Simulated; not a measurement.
# La4Se8Cu4, PBE +U: a self-consistent calculation at fixed positions

Program: an electronic-structure code (development build), plane waves with its own PAW datasets. The cell is a crystal's, with a point defect. It was generated, and needn't be a real material. It carries a charge of -1 e.

## Input

Lengths are in Å, energies in eV and positions fractional. Keys for the starting density, mixing and convergence are left out.

```yaml
crystal:
  lattice:
    - [6.939165, 0.128949, 0.068579]
    - [0.142427, 7.892994, -0.061783]
    - [-1.031909, -0.078346, 7.196522]
  atoms:
    - { symbol: La, position: [0.807182, 0.064476, 0.181785] }
    - { symbol: La, position: [0.198762, 0.554688, 0.31371] }
    - { symbol: La, position: [0.196006, 0.942249, 0.813095] }
    - { symbol: La, position: [0.795496, 0.448972, 0.695267] }
    - { symbol: Se, position: [0.418366, 0.634447, 0.709751] }
    - { symbol: Se, position: [0.592507, 0.123563, 0.78852] }
    - { symbol: Se, position: [0.58241, 0.379146, 0.280305] }
    - { symbol: Se, position: [0.414075, 0.870908, 0.220561] }
    - { symbol: Cu, position: [0.406893, 0.162682, 0.415277], spin: 1.0 }
    - { symbol: Cu, position: [0.572373, 0.660218, 0.062172], spin: 1.0 }
    - { symbol: Cu, position: [0.601778, 0.859432, 0.56899], spin: 1.0 }
    - { symbol: Se, position: [0.411227, 0.371201, 0.92528] }
    - { symbol: Se, position: [0.094133, 0.225853, 0.489533] }
    - { symbol: Se, position: [0.92965, 0.733848, 0.002544] }
    - { symbol: Se, position: [0.917792, 0.772609, 0.491226] }
    - { symbol: Cu, position: [0.095383, 0.264426, 0.027903], spin: 1.0 }
kpoints:
  mp_grid: { grid: [3, 3, 3], shift: [0.5, 0.5, 0.0] }
magnetization:
  spin_polarized: true
scf:
  occupations: { method: fermi_dirac }
  lower_state_search: "off"
hamiltonian:
  pseudopotentials: { kind: paw }
  xc: pbe
  hubbard:
    projectors: all-electron-ortho-atomic
    sites: [{ species: Cu, l: d, u: 6.39, j: 0.8 }]
total_charge: -1
basis:
  ecutwfc: 420
```

## Result

- Free energy: -95256.7030 eV per cell, -5953.5439 eV per atom (its zero depends on the PAW datasets)
- Energy extrapolated to zero smearing: -95256.6206 eV per cell
- Valence electrons: 249
- k-points at the start of the run: 14
- Spin: collinear, with every site's spin moment under 0.01 μB

Electrons near each atom are the smooth valence density's integral over a sphere (radii in Å: La 1.40, Se 1.40, Cu 1.40). The spheres may overlap, only waves up to 11 Å⁻¹ are summed, and the values aren't ionic charges.

| Atom | Electrons |
|---|---|
| La 1 | 8.19 |
| La 2 | 8.19 |
| La 3 | 8.18 |
| La 4 | 8.17 |
| Se 5 | 15.18 |
| Se 6 | 15.09 |
| Se 7 | 15.15 |
| Se 8 | 15.14 |
| Cu 9 | 18.52 |
| Cu 10 | 18.50 |
| Cu 11 | 18.50 |
| Se 12 | 15.08 |
| Se 13 | 15.13 |
| Se 14 | 15.13 |
| Se 15 | 15.15 |
| Cu 16 | 18.45 |

Long-wave Fourier components of the smooth valence density, as the integral over the cell of the density times exp(-iG·r), in electrons:

| h k l | d, Å | Re | Im |
|---|---|---|---|
| 0 1 0 | 7.888 | 2.06 | 1.04 |
| 0 0 1 | 7.206 | 1.38 | -7.04 |
| 1 0 0 | 6.876 | -44.1 | -3.24 |
| 0 1 -1 | 5.364 | -16.0 | -0.18 |
| 1 0 -1 | 5.338 | 10.2 | -0.17 |
| 0 1 1 | 5.277 | -29.3 | 0.79 |
| 1 1 0 | 5.273 | -25.8 | -2.91 |
| 1 -1 0 | 5.098 | 29.5 | 7.89 |
| 1 0 1 | 4.676 | -1.96 | -3.66 |
| 1 1 -1 | 4.502 | 27.4 | -10.5 |
| 1 -1 -1 | 4.344 | 21.4 | 9.82 |
| 1 1 1 | 4.045 | 13.8 | -3.80 |
| 1 -1 1 | 4.001 | 8.57 | 2.79 |
| 0 2 0 | 3.944 | -54.6 | -0.90 |

This state isn't known to be the ground state.
